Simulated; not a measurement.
# Sb4Ce4Te4, PBE: a self-consistent calculation at fixed positions

Program: an electronic-structure code (development build), plane waves with its own PAW datasets. The cell matches entry 1526918 of the Crystallography Open Database, at 1.027 times its volume per atom.

## Input

Lengths are in Å, energies in eV and positions fractional. Keys for the starting density, mixing and convergence are left out.

```yaml
crystal:
  lattice:
    - [19.20952691, 0.0, 0.0]
    - [0.0, 4.39065677, 0.0]
    - [0.0, 0.0, 4.40478112]
  atoms:
    - { symbol: Sb, position: [0.50068, 0.75, 0.2341] }
    - { symbol: Sb, position: [0.99932, 0.25, 0.7341] }
    - { symbol: Sb, position: [0.00068, 0.75, 0.2659] }
    - { symbol: Sb, position: [0.49932, 0.25, 0.7659] }
    - { symbol: Ce, position: [0.36143, 0.25, 0.2639], spin: 1.0 }
    - { symbol: Ce, position: [0.13857, 0.75, 0.7639], spin: 1.0 }
    - { symbol: Ce, position: [0.86143, 0.25, 0.2361], spin: 1.0 }
    - { symbol: Ce, position: [0.63857, 0.75, 0.7361], spin: 1.0 }
    - { symbol: Te, position: [0.18658, 0.25, 0.2639] }
    - { symbol: Te, position: [0.31342, 0.75, 0.7639] }
    - { symbol: Te, position: [0.68658, 0.25, 0.2361] }
    - { symbol: Te, position: [0.81342, 0.75, 0.7361] }
kpoints:
  mp_grid: { grid: [1, 4, 4], shift: [0.5, 0.0, 0.0] }
magnetization:
  spin_polarized: true
scf:
  occupations: { method: fermi_dirac }
hamiltonian:
  pseudopotentials: { kind: paw }
  xc: pbe
basis:
  ecutwfc: 420
```

## Result

- Free energy: -80174.2493 eV per cell, -6681.1874 eV per atom (its zero depends on the PAW datasets)
- Energy extrapolated to zero smearing: -80173.8243 eV per cell
- Valence electrons: 172
- k-points at the start of the run: 9
- Spin: collinear
- Total spin moment of the cell: about 3.1 μB

Electrons near each atom are the smooth valence density's integral over a sphere (radii in Å: Sb 1.40, Ce 1.40, Te 1.40). The spheres may overlap, only waves up to 11 Å⁻¹ are summed, and the values aren't ionic charges. The spin moments are the program's own, from other spheres that don't overlap.

| Atom | Electrons | Spin moment, μB |
|---|---|---|
| Sb 1 | 13.08 | -0.01 |
| Sb 2 | 13.08 | -0.01 |
| Sb 3 | 13.08 | -0.01 |
| Sb 4 | 13.08 | -0.01 |
| Ce 5 | 9.26 | 0.80 |
| Ce 6 | 9.26 | 0.80 |
| Ce 7 | 9.26 | 0.80 |
| Ce 8 | 9.26 | 0.80 |
| Te 9 | 14.19 | -0.04 |
| Te 10 | 14.19 | -0.04 |
| Te 11 | 14.19 | -0.04 |
| Te 12 | 14.19 | -0.04 |

Long-wave Fourier components of the smooth valence density, as the integral over the cell of the density times exp(-iG·r), in electrons:

| h k l | d, Å | Re | Im |
|---|---|---|---|
| 2 0 0 | 9.605 | 6.97 | 0.00 |
| 4 0 0 | 4.802 | 16.4 | 0.00 |
| 1 0 1 | 4.293 | -4.51 | 0.00 |
| 1 0 -1 | 4.293 | -4.51 | 0.00 |
| 2 0 1 | 4.004 | -7.30 | 0.00 |
| 2 0 -1 | 4.004 | 7.30 | 0.00 |
| 2 1 0 | 3.993 | -6.61 | 0.00 |
| 2 -1 0 | 3.993 | 6.61 | 0.00 |
| 3 0 1 | 3.629 | -2.30 | 0.00 |
| 3 0 -1 | 3.629 | -2.30 | 0.00 |
| 4 0 1 | 3.246 | 32.7 | 0.00 |
| 4 0 -1 | 3.246 | -32.7 | 0.00 |
| 4 1 0 | 3.240 | 34.0 | 0.00 |
| 4 -1 0 | 3.240 | -34.0 | 0.00 |

This state isn't known to be the ground state. An open f shell has many self-consistent states, and a run often ends in a higher one.
